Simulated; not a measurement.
# CaAg4P2, HSE06: a self-consistent calculation at fixed positions

Program: an electronic-structure code (development build), plane waves with its own PAW datasets. The cell is a known structure type with other elements put in, at an estimated volume. It was generated, and needn't be a real material.

## Input

Lengths are in Å, energies in eV and positions fractional. Keys for the starting density, mixing and convergence are left out.

```yaml
crystal:
  lattice:
    - [4.421078, 0.0, 0.0]
    - [-2.210539, 3.828769, 0.0]
    - [0.0, -2.552509, 7.781]
  atoms:
    - { symbol: Ca, position: [0.0, 0.0, 0.0] }
    - { symbol: Ag, position: [0.14193, 0.28386, 0.42579] }
    - { symbol: Ag, position: [0.85807, 0.71614, 0.57421] }
    - { symbol: Ag, position: [0.43502, 0.87004, 0.30506] }
    - { symbol: Ag, position: [0.56498, 0.12996, 0.69494] }
    - { symbol: P, position: [0.25457, 0.50914, 0.76371] }
    - { symbol: P, position: [0.74543, 0.49086, 0.23629] }
kpoints:
  mp_grid: { grid: [3, 3, 2], shift: [0, 0, 0] }
magnetization:
  spin_polarized: false
scf:
  occupations: { method: gaussian, width: 0.2127 }
hamiltonian:
  pseudopotentials: { kind: paw }
  xc: hse06
total_charge: 1
basis:
  ecutwfc: 420
```

## Result

The hybrid ran on the mesh above. Its free energy and density were then corrected to a 5×5×3 mesh, by adding the change that a PBE run showed between the two meshes.

- Free energy: -33719.3915 eV per cell, -4817.0559 eV per atom (its zero depends on the PAW datasets)
- Valence electrons: 95
- k-points at the start of the run: 8
- Spin: not polarised

Electrons near each atom are the smooth valence density's integral over a sphere (radii in Å: Ca 1.40, Ag 1.40, P 1.39). The spheres may overlap, only waves up to 11 Å⁻¹ are summed, and the values aren't ionic charges.

| Atom | Electrons |
|---|---|
| Ca 1 | 8.25 |
| Ag 2 | 18.13 |
| Ag 3 | 18.13 |
| Ag 4 | 18.14 |
| Ag 5 | 18.14 |
| P 6 | 4.33 |
| P 7 | 4.33 |

Long-wave Fourier components of the smooth valence density, as its integral over the cell times exp(-iG·r), in electrons:

| h k l | d, Å | Re | Im |
|---|---|---|---|
| 0 0 1 | 7.781 | -34.1 | 0.00 |
| 0 0 2 | 3.890 | -3.78 | 0.00 |
| 1 0 0 | 3.778 | -2.00 | 0.00 |
| 1 -1 0 | 3.778 | -2.00 | 0.00 |
| 0 1 -1 | 3.778 | -2.00 | 0.00 |
| 0 1 0 | 3.638 | 14.9 | 0.00 |
| 1 0 -1 | 3.638 | 14.9 | 0.00 |
| 1 -1 1 | 3.638 | 14.9 | 0.00 |
| 1 0 1 | 3.201 | -15.9 | 0.00 |
| 1 -1 -1 | 3.201 | -15.9 | 0.00 |
| 0 1 -2 | 3.201 | -15.9 | 0.00 |
| 0 1 1 | 2.961 | 10.0 | 0.00 |
| 1 0 -2 | 2.961 | 10.0 | 0.00 |
| 1 -1 2 | 2.961 | 10.0 | 0.00 |

This state isn't known to be the ground state.
